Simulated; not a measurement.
# Sb2Y2Ni2, PBE: a self-consistent calculation at fixed positions

Program: an electronic-structure code (development build), plane waves with its own PAW datasets. The cell is a crystal's, with a point defect. It was generated, and needn't be a real material.

## Input

Lengths are in Å, energies in eV and positions fractional. Keys for the starting density, mixing and convergence are left out.

```yaml
crystal:
  lattice:
    - [-3.083401, 6.256801, 3.138571]
    - [3.084694, -0.007369, 3.154602]
    - [3.091603, 3.139641, -0.014278]
  atoms:
    - { symbol: Sb, position: [0.25508, 0.765481, 0.498005] }
    - { symbol: "Y", position: [0.740144, 0.282738, 0.484571] }
    - { symbol: "Y", position: [0.010733, 0.975655, 0.037221] }
    - { symbol: Sb, position: [0.502649, 0.541685, 0.977455] }
    - { symbol: Ni, position: [0.117894, 0.402208, 0.250473] }
    - { symbol: Ni, position: [0.616524, 0.889915, 0.225687] }
kpoints:
  mp_grid: { grid: [3, 5, 5], shift: [0.5, 0.5, 0.5] }
magnetization:
  spin_polarized: false
scf:
  occupations: { method: fermi_dirac }
  lower_state_search: "off"
hamiltonian:
  pseudopotentials: { kind: paw }
  xc: pbe
basis:
  ecutwfc: 420
```

## Result

- Free energy: -32347.0384 eV per cell, -5391.1731 eV per atom (its zero depends on the PAW datasets)
- Energy extrapolated to zero smearing: -32346.9880 eV per cell
- Valence electrons: 88
- k-points at the start of the run: 38
- Spin: not polarised

Electrons near each atom are the smooth valence density's integral over a sphere (radii in Å: Sb 1.40, Y 1.40, Ni 1.38). The spheres may overlap, only waves up to 11 Å⁻¹ are summed, and the values aren't ionic charges.

| Atom | Electrons |
|---|---|
| Sb 1 | 13.24 |
| Y 2 | 9.13 |
| Y 3 | 9.15 |
| Sb 4 | 13.23 |
| Ni 5 | 17.92 |
| Ni 6 | 17.94 |

Long-wave Fourier components of the smooth valence density, as the integral over the cell of the density times exp(-iG·r), in electrons:

| h k l | d, Å | Re | Im |
|---|---|---|---|
| 1 0 0 | 7.203 | -5.09 | -4.50 |
| 0 1 0 | 3.802 | -4.61 | 8.60 |
| 1 0 1 | 3.789 | -4.73 | 2.15 |
| 0 1 1 | 3.735 | -1.32 | -0.78 |
| 0 0 1 | 3.624 | 1.99 | -30.2 |
| 1 -1 0 | 3.614 | -5.57 | 27.8 |
| 1 1 1 | 3.603 | 0.14 | 28.6 |
| 2 0 0 | 3.602 | 2.91 | -30.9 |
| 1 1 0 | 3.158 | 1.30 | -1.74 |
| 2 0 1 | 3.136 | 1.54 | -5.03 |
| 1 -1 -1 | 3.088 | 1.62 | -0.50 |
| 2 1 1 | 2.875 | 0.14 | 1.51 |
| 1 0 -1 | 2.873 | -4.70 | 7.25 |
| 2 -1 0 | 2.857 | -3.08 | 1.01 |

This state isn't known to be the ground state. Spin polarisation was switched off, and a magnetic state may lie much lower.
